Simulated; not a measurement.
# AlPO4Sb, PBE: a self-consistent calculation at fixed positions

Program: an electronic-structure code (development build), plane waves with its own PAW datasets. The cell is a crystal's, with a point defect. It was generated, and needn't be a real material.

## Input

Lengths are in Å, energies in eV and positions fractional. Keys for the starting density, mixing and convergence are left out.

```yaml
crystal:
  lattice:
    - [-2.729779, 2.910686, 3.580957]
    - [3.095439, -3.009303, 3.92213]
    - [2.603788, 2.883312, -3.653425]
  atoms:
    - { symbol: Al, position: [0.031845, 0.032918, 0.032972] }
    - { symbol: P, position: [0.247076, 0.74966, 0.52716] }
    - { symbol: O, position: [0.374764, 0.4153, 0.514302] }
    - { symbol: O, position: [0.615855, 0.114093, 0.978583] }
    - { symbol: O, position: [0.878578, 0.879537, 0.481601] }
    - { symbol: O, position: [0.13797, 0.635298, 0.044393] }
    - { symbol: Sb, position: [0.720937, 0.579454, 0.039187] }
kpoints:
  mp_grid: { grid: [4, 4, 5], shift: [0.0, 0.5, 0.5] }
magnetization:
  spin_polarized: false
scf:
  occupations: { method: fermi_dirac }
  lower_state_search: "off"
hamiltonian:
  pseudopotentials: { kind: paw }
  xc: pbe
basis:
  ecutwfc: 420
```

## Result

- Free energy: -10040.0897 eV per cell, -1434.2985 eV per atom (its zero depends on the PAW datasets)
- Energy extrapolated to zero smearing: -10040.0460 eV per cell
- Valence electrons: 47
- k-points at the start of the run: 40
- Spin: not polarised

Electrons near each atom are the smooth valence density's integral over a sphere (radii in Å: Al 1.40, P 1.39, O 0.95, Sb 1.40). The spheres may overlap, only waves up to 11 Å⁻¹ are summed, and the values aren't ionic charges.

| Atom | Electrons |
|---|---|
| Al 1 | 1.62 |
| P 2 | 4.22 |
| O 3 | 5.52 |
| O 4 | 5.42 |
| O 5 | 5.68 |
| O 6 | 5.47 |
| Sb 7 | 13.34 |

Long-wave Fourier components of the smooth valence density, as its integral over the cell times exp(-iG·r), in electrons:

| h k l | d, Å | Re | Im |
|---|---|---|---|
| 0 1 0 | 4.742 | -9.12 | 9.71 |
| 0 1 -1 | 4.628 | -10.1 | -1.23 |
| 1 0 0 | 4.528 | -1.25 | 7.40 |
| 1 0 -1 | 4.327 | -3.96 | 14.7 |
| 1 -1 0 | 4.141 | 4.99 | -6.94 |
| 0 0 1 | 3.970 | 8.41 | -3.20 |
| 1 1 -1 | 3.738 | -4.47 | -10.8 |
| 0 2 -1 | 2.900 | 6.16 | -22.5 |
| 1 -1 1 | 2.894 | -11.7 | -8.51 |
| 1 -1 -1 | 2.838 | -8.25 | -6.25 |
| 1 1 0 | 2.793 | 0.30 | 8.99 |
| 2 0 -1 | 2.664 | -5.14 | -20.4 |
| 1 1 -2 | 2.655 | 3.08 | 8.32 |
| 1 -2 1 | 2.527 | -4.87 | 3.57 |

This state isn't known to be the ground state.
